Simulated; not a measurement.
# Pt4Zr4Te4, r2SCAN: a self-consistent calculation at fixed positions

Program: an electronic-structure code (development build), plane waves with its own PAW datasets. The cell is a known structure type with other elements put in, at an estimated volume. It was generated, and needn't be a real material.

## Input

Lengths are in Å, energies in eV and positions fractional. Keys for the starting density, mixing and convergence are left out.

```yaml
crystal:
  lattice:
    - [7.286222, 0.0, 0.0]
    - [0.0, 4.350218, 0.0]
    - [0.0, 0.0, 8.387893]
  atoms:
    - { symbol: Pt, position: [0.14473, 0.25, 0.06331] }
    - { symbol: Pt, position: [0.35527, 0.75, 0.56331] }
    - { symbol: Pt, position: [0.64473, 0.25, 0.43669] }
    - { symbol: Pt, position: [0.85527, 0.75, 0.93669] }
    - { symbol: Zr, position: [0.02709, 0.25, 0.68275] }
    - { symbol: Zr, position: [0.47291, 0.75, 0.18275] }
    - { symbol: Zr, position: [0.52709, 0.25, 0.81725] }
    - { symbol: Zr, position: [0.97291, 0.75, 0.31725] }
    - { symbol: Te, position: [0.25502, 0.25, 0.3786] }
    - { symbol: Te, position: [0.24498, 0.75, 0.8786] }
    - { symbol: Te, position: [0.75502, 0.25, 0.1214] }
    - { symbol: Te, position: [0.74498, 0.75, 0.6214] }
kpoints:
  mp_grid: { grid: [3, 4, 2], shift: [0.5, 0.0, 0.5] }
magnetization:
  spin_polarized: false
scf:
  occupations: { method: fermi_dirac }
  lower_state_search: "off"
hamiltonian:
  pseudopotentials: { kind: paw }
  xc: r2scan
basis:
  ecutwfc: 500
```

## Result

- Free energy: -94911.3803 eV per cell, -7909.2817 eV per atom (its zero depends on the PAW datasets)
- Energy extrapolated to zero smearing: -94911.2187 eV per cell
- Valence electrons: 184
- k-points at the start of the run: 6
- Spin: not polarised

Electrons near each atom are the smooth valence density's integral over a sphere (radii in Å: Pt 1.40, Zr 1.40, Te 1.40). The spheres may overlap, only waves up to 11 Å⁻¹ are summed, and the values aren't ionic charges.

| Atom | Electrons |
|---|---|
| Pt 1 | 16.98 |
| Pt 2 | 16.98 |
| Pt 3 | 16.98 |
| Pt 4 | 16.98 |
| Zr 5 | 9.81 |
| Zr 6 | 9.81 |
| Zr 7 | 9.81 |
| Zr 8 | 9.81 |
| Te 9 | 14.23 |
| Te 10 | 14.23 |
| Te 11 | 14.23 |
| Te 12 | 14.23 |

Long-wave Fourier components of the smooth valence density, as its integral over the cell times exp(-iG·r), in electrons:

| h k l | d, Å | Re | Im |
|---|---|---|---|
| 1 0 1 | 5.501 | 20.9 | 0.00 |
| 1 0 -1 | 5.501 | 20.9 | 0.00 |
| 0 0 2 | 4.194 | 19.6 | 0.00 |
| 0 1 1 | 3.862 | -24.2 | 0.00 |
| 0 1 -1 | 3.862 | 24.2 | 0.00 |
| 2 0 0 | 3.643 | -29.1 | 0.00 |
| 1 0 2 | 3.635 | 10.8 | 0.00 |
| 1 0 -2 | 3.635 | -10.8 | 0.00 |
| 1 1 1 | 3.412 | -3.56 | 0.00 |
| 1 1 -1 | 3.412 | -3.56 | 0.00 |
| 1 -1 1 | 3.412 | 3.56 | 0.00 |
| 1 -1 -1 | 3.412 | 3.56 | 0.00 |
| 2 0 1 | 3.341 | -8.34 | 0.00 |
| 2 0 -1 | 3.341 | 8.34 | 0.00 |

This state isn't known to be the ground state.
